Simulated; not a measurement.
# SbO6EuBa2, PBE: a self-consistent calculation at fixed positions

Program: an electronic-structure code (development build), plane waves with its own PAW datasets. The cell is strained, with displaced atoms. It was generated, and needn't be a real material.

## Input

Lengths are in Å, energies in eV and positions fractional. Keys for the starting density, mixing and convergence are left out.

```yaml
crystal:
  lattice:
    - [-0.00222, 4.283148, 4.285452]
    - [4.281386, -0.001701, 4.284933]
    - [4.281286, 4.28253, -0.001602]
  atoms:
    - { symbol: Sb, position: [0.997141, 0.997326, 0.006961] }
    - { symbol: O, position: [0.77714, 0.236472, 0.225587] }
    - { symbol: O, position: [0.227536, 0.765693, 0.224373] }
    - { symbol: O, position: [0.229151, 0.775516, 0.766511] }
    - { symbol: O, position: [0.769139, 0.237332, 0.765341] }
    - { symbol: O, position: [0.243844, 0.235937, 0.747003] }
    - { symbol: O, position: [0.762279, 0.763678, 0.236788] }
    - { symbol: Eu, position: [0.506652, 0.494463, 0.504482] }
    - { symbol: Ba, position: [0.250605, 0.249818, 0.237423] }
    - { symbol: Ba, position: [0.746907, 0.747065, 0.74604] }
kpoints:
  mp_grid: { grid: [4, 4, 4], shift: [0.0, 0.0, 0.0] }
magnetization:
  spin_polarized: false
scf:
  occupations: { method: fermi_dirac }
  lower_state_search: "off"
hamiltonian:
  pseudopotentials: { kind: paw }
  xc: pbe
basis:
  ecutwfc: 420
```

## Result

- Free energy: -30558.4968 eV per cell, -3055.8497 eV per atom (its zero depends on the PAW datasets)
- Energy extrapolated to zero smearing: -30558.0508 eV per cell
- Valence electrons: 88
- k-points at the start of the run: 36
- Spin: not polarised

Electrons near each atom are the smooth valence density's integral over a sphere (radii in Å: Sb 1.40, O 0.95, Eu 1.40, Ba 1.40). The spheres may overlap, only waves up to 11 Å⁻¹ are summed, and the values aren't ionic charges.

| Atom | Electrons |
|---|---|
| Sb 1 | 13.99 |
| O 2 | 5.71 |
| O 3 | 5.72 |
| O 4 | 5.70 |
| O 5 | 5.70 |
| O 6 | 5.67 |
| O 7 | 5.70 |
| Eu 8 | 14.93 |
| Ba 9 | 7.34 |
| Ba 10 | 7.34 |

Long-wave Fourier components of the smooth valence density, as its integral over the cell times exp(-iG·r), in electrons:

| h k l | d, Å | Re | Im |
|---|---|---|---|
| 1 0 0 | 4.948 | 2.07 | 0.70 |
| 0 1 0 | 4.947 | 1.66 | -0.32 |
| 0 0 1 | 4.947 | 1.99 | 0.00 |
| 1 1 1 | 4.945 | 2.62 | 0.41 |
| 1 1 0 | 4.286 | 22.8 | -0.32 |
| 1 0 1 | 4.284 | 23.1 | -1.87 |
| 0 1 1 | 4.282 | 23.1 | 0.03 |
| 0 1 -1 | 3.030 | 16.5 | 1.12 |
| 1 0 -1 | 3.030 | 16.6 | 0.94 |
| 2 1 1 | 3.030 | 16.7 | -1.12 |
| 1 -1 0 | 3.029 | 16.8 | -1.28 |
| 1 2 1 | 3.029 | 16.6 | 1.16 |
| 1 1 2 | 3.028 | 16.7 | 0.02 |
| 1 1 -1 | 2.585 | -0.28 | 0.41 |

This state isn't known to be the ground state.
